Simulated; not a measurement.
# Cs2MoCl6, a composed functional: a self-consistent calculation at fixed positions

Program: an electronic-structure code (development build), plane waves with its own PAW datasets. The cell is a known structure type with other elements put in, then strained and with its atoms displaced. It was generated, and needn't be a real material.

## Input

Lengths are in Å, energies in eV and positions fractional. Keys for the starting density, mixing and convergence are left out.

```yaml
crystal:
  lattice:
    - [0.281207, 5.114941, 4.933022]
    - [5.256484, 0.055786, 5.158443]
    - [5.081863, 5.16574, 0.230408]
  atoms:
    - { symbol: Cs, position: [0.252682, 0.2547, 0.247765] }
    - { symbol: Cs, position: [0.749393, 0.754915, 0.747495] }
    - { symbol: Mo, position: [0.004337, 0.997742, 0.006884] }
    - { symbol: Cl, position: [0.767006, 0.216861, 0.242011] }
    - { symbol: Cl, position: [0.23637, 0.767318, 0.22877] }
    - { symbol: Cl, position: [0.224625, 0.770329, 0.763566] }
    - { symbol: Cl, position: [0.772277, 0.232542, 0.757451] }
    - { symbol: Cl, position: [0.239798, 0.231935, 0.762109] }
    - { symbol: Cl, position: [0.765596, 0.761102, 0.24174] }
kpoints:
  mp_grid: { grid: [3, 3, 3], shift: [0.0, 0.5, 0.0] }
magnetization:
  spin_polarized: false
scf:
  occupations: { method: fermi_dirac }
  lower_state_search: "off"
hamiltonian:
  pseudopotentials: { kind: paw }
  xc: { exchange: b88, correlation: pbe }
basis:
  ecutwfc: 420
```

## Result

- Free energy: -22871.2435 eV per cell, -2541.2493 eV per atom (its zero depends on the PAW datasets)
- Energy extrapolated to zero smearing: -22871.0822 eV per cell
- Valence electrons: 74
- k-points at the start of the run: 14
- Spin: not polarised

Electrons near each atom are the smooth valence density's integral over a sphere (radii in Å: Cs 1.40, Mo 1.40, Cl 1.28). The spheres may overlap, only waves up to 11 Å⁻¹ are summed, and the values aren't ionic charges.

| Atom | Electrons |
|---|---|
| Cs 1 | 6.71 |
| Cs 2 | 6.71 |
| Mo 3 | 12.77 |
| Cl 4 | 6.30 |
| Cl 5 | 6.29 |
| Cl 6 | 6.26 |
| Cl 7 | 6.24 |
| Cl 8 | 6.28 |
| Cl 9 | 6.27 |

Long-wave Fourier components of the smooth valence density, as the integral over the cell of the density times exp(-iG·r), in electrons:

| h k l | d, Å | Re | Im |
|---|---|---|---|
| 1 1 1 | 6.018 | 15.4 | -0.50 |
| 0 1 0 | 5.932 | 16.0 | 0.27 |
| 0 0 1 | 5.652 | 14.0 | -0.41 |
| 1 0 0 | 5.578 | 15.0 | -0.30 |
| 1 0 1 | 5.112 | 10.4 | -1.28 |
| 0 1 1 | 5.012 | 10.6 | 0.20 |
| 1 1 0 | 4.915 | 10.4 | 0.66 |
| 1 2 1 | 3.681 | 9.10 | -1.58 |
| 1 1 2 | 3.617 | 8.60 | -1.93 |
| 0 1 -1 | 3.544 | 8.37 | 0.72 |
| 2 1 1 | 3.542 | 8.44 | -0.04 |
| 1 -1 0 | 3.542 | 8.75 | -0.16 |
| 1 0 -1 | 3.359 | 7.88 | -0.90 |
| 1 2 2 | 3.120 | 6.88 | -0.84 |

This state isn't known to be the ground state.
